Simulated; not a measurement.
# As2Hf2O7, LDA: a self-consistent calculation at fixed positions

Program: an electronic-structure code (development build), plane waves with its own PAW datasets. The cell is a known structure type with other elements put in, then strained and with its atoms displaced. It was generated, and needn't be a real material.

## Input

Lengths are in Å, energies in eV and positions fractional. Keys for the starting density, mixing and convergence are left out.

```yaml
crystal:
  lattice:
    - [3.536147, 4.510478, -0.027482]
    - [3.447029, -4.441824, 0.021944]
    - [1.098341, 0.037192, -4.830837]
  atoms:
    - { symbol: As, position: [0.783062, 0.781866, 0.396406] }
    - { symbol: As, position: [0.185369, 0.216329, 0.600839] }
    - { symbol: Hf, position: [0.749251, 0.329811, 0.019849] }
    - { symbol: Hf, position: [0.311874, 0.703348, 0.965675] }
    - { symbol: O, position: [0.608895, 0.617813, 0.74624] }
    - { symbol: O, position: [0.40395, 0.419167, 0.268935] }
    - { symbol: O, position: [0.99452, 0.023583, 0.460389] }
    - { symbol: O, position: [0.604059, 0.919763, 0.200734] }
    - { symbol: O, position: [0.074934, 0.390132, 0.780237] }
    - { symbol: O, position: [0.376394, 0.075214, 0.791152] }
    - { symbol: O, position: [0.940232, 0.594976, 0.221524] }
kpoints:
  mp_grid: { grid: [4, 4, 4], shift: [0.5, 0.0, 0.5] }
magnetization:
  spin_polarized: false
scf:
  occupations: { method: fermi_dirac }
  lower_state_search: "off"
hamiltonian:
  pseudopotentials: { kind: paw }
  xc: lda
basis:
  ecutwfc: 420
```

## Result

- Free energy: -44386.3470 eV per cell, -4035.1225 eV per atom (its zero depends on the PAW datasets)
- Energy extrapolated to zero smearing: -44386.2624 eV per cell
- Valence electrons: 124
- k-points at the start of the run: 32
- Spin: not polarised

Electrons near each atom are the smooth valence density's integral over a sphere (radii in Å: As 1.40, Hf 1.40, O 0.95). The spheres may overlap, only waves up to 11 Å⁻¹ are summed, and the values aren't ionic charges.

| Atom | Electrons |
|---|---|
| As 1 | 16.00 |
| As 2 | 16.58 |
| Hf 3 | 24.07 |
| Hf 4 | 24.08 |
| O 5 | 5.71 |
| O 6 | 5.62 |
| O 7 | 5.99 |
| O 8 | 5.72 |
| O 9 | 6.00 |
| O 10 | 5.70 |
| O 11 | 5.79 |

Long-wave Fourier components of the smooth valence density, as its integral over the cell times exp(-iG·r), in electrons:

| h k l | d, Å | Re | Im |
|---|---|---|---|
| 1 0 0 | 5.463 | -2.70 | 1.97 |
| 0 1 0 | 5.375 | -14.5 | 1.81 |
| 0 0 1 | 4.830 | 21.8 | 0.43 |
| 1 -1 0 | 4.475 | -3.99 | 7.31 |
| 1 0 1 | 4.005 | 6.09 | 0.07 |
| 0 1 1 | 3.938 | -10.6 | 2.33 |
| 1 1 0 | 3.404 | 5.36 | -14.4 |
| 1 0 -1 | 3.326 | -38.3 | 2.40 |
| 0 1 -1 | 3.324 | -31.1 | 2.30 |
| 1 -1 1 | 3.301 | -57.4 | -0.95 |
| 1 -1 -1 | 3.265 | -49.0 | 1.65 |
| 1 1 1 | 3.129 | 55.7 | -8.33 |
| 2 -1 0 | 2.750 | 23.5 | -4.52 |
| 2 0 0 | 2.732 | -29.6 | 8.01 |

This state isn't known to be the ground state.
